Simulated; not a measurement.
# CrSc3, r2SCAN0: a self-consistent calculation at fixed positions

Program: an electronic-structure code (development build), plane waves with its own PAW datasets. The cell is a known structure type with other elements put in, then strained and with its atoms displaced. It was generated, and needn't be a real material.

## Input

Lengths are in Å, energies in eV and positions fractional. Keys for the starting density, mixing and convergence are left out.

```yaml
crystal:
  lattice:
    - [4.32224, -0.095777, 0.004671]
    - [-0.095777, 4.421405, -0.050404]
    - [0.004671, -0.050404, 4.343278]
  atoms:
    - { symbol: Cr, position: [0.975329, 0.955029, 0.01328], spin: 3.0 }
    - { symbol: Sc, position: [0.994526, 0.487803, 0.464136] }
    - { symbol: Sc, position: [0.497523, 0.012407, 0.438433] }
    - { symbol: Sc, position: [0.539653, 0.512631, 0.034001] }
kpoints:
  mp_grid: { grid: [4, 4, 4], shift: [0, 0, 0] }
magnetization:
  spin_polarized: true
scf:
  occupations: { method: fermi_dirac, width: 0.0329 }
hamiltonian:
  pseudopotentials: { kind: paw }
  xc: r2scan0
basis:
  ecutwfc: 500
```

## Result

- Free energy: -9799.1459 eV per cell, -2449.7865 eV per atom (its zero depends on the PAW datasets)
- Energy extrapolated to zero smearing: -9799.1458 eV per cell
- Valence electrons: 47
- k-points at the start of the run: 36
- Spin: collinear
- Total spin moment of the cell: about 4.7 μB

Electrons near each atom are the smooth valence density's integral over a sphere (radii in Å: Cr 1.40, Sc 1.40). The spheres may overlap, only waves up to 11 Å⁻¹ are summed, and the values aren't ionic charges. The spin moments are the program's own, from other spheres that don't overlap.

| Atom | Electrons | Spin moment, μB |
|---|---|---|
| Cr 1 | 13.17 | 3.81 |
| Sc 2 | 9.56 | -0.02 |
| Sc 3 | 9.58 | -0.02 |
| Sc 4 | 9.62 | 0.01 |

Long-wave Fourier components of the smooth valence density, as its integral over the cell times exp(-iG·r), in electrons:

| h k l | d, Å | Re | Im |
|---|---|---|---|
| 0 1 0 | 4.417 | 2.87 | 2.59 |
| 0 0 1 | 4.342 | 3.90 | -7.64 |
| 1 0 0 | 4.319 | 3.39 | 3.99 |
| 1 -1 0 | 3.158 | 3.06 | -2.64 |
| 0 1 -1 | 3.133 | 3.24 | 4.51 |
| 1 0 1 | 3.064 | 3.67 | 4.33 |
| 0 1 1 | 3.062 | 3.27 | 3.65 |
| 1 0 -1 | 3.060 | 2.51 | 1.38 |
| 1 1 0 | 3.023 | 2.01 | 1.73 |
| 1 -1 1 | 2.575 | 23.2 | -0.29 |
| 1 -1 -1 | 2.533 | 23.6 | -3.03 |
| 1 1 -1 | 2.498 | 22.0 | 0.64 |
| 1 1 1 | 2.464 | 21.7 | 3.44 |
| 0 2 0 | 2.209 | 19.8 | 3.21 |

This state isn't known to be the ground state.
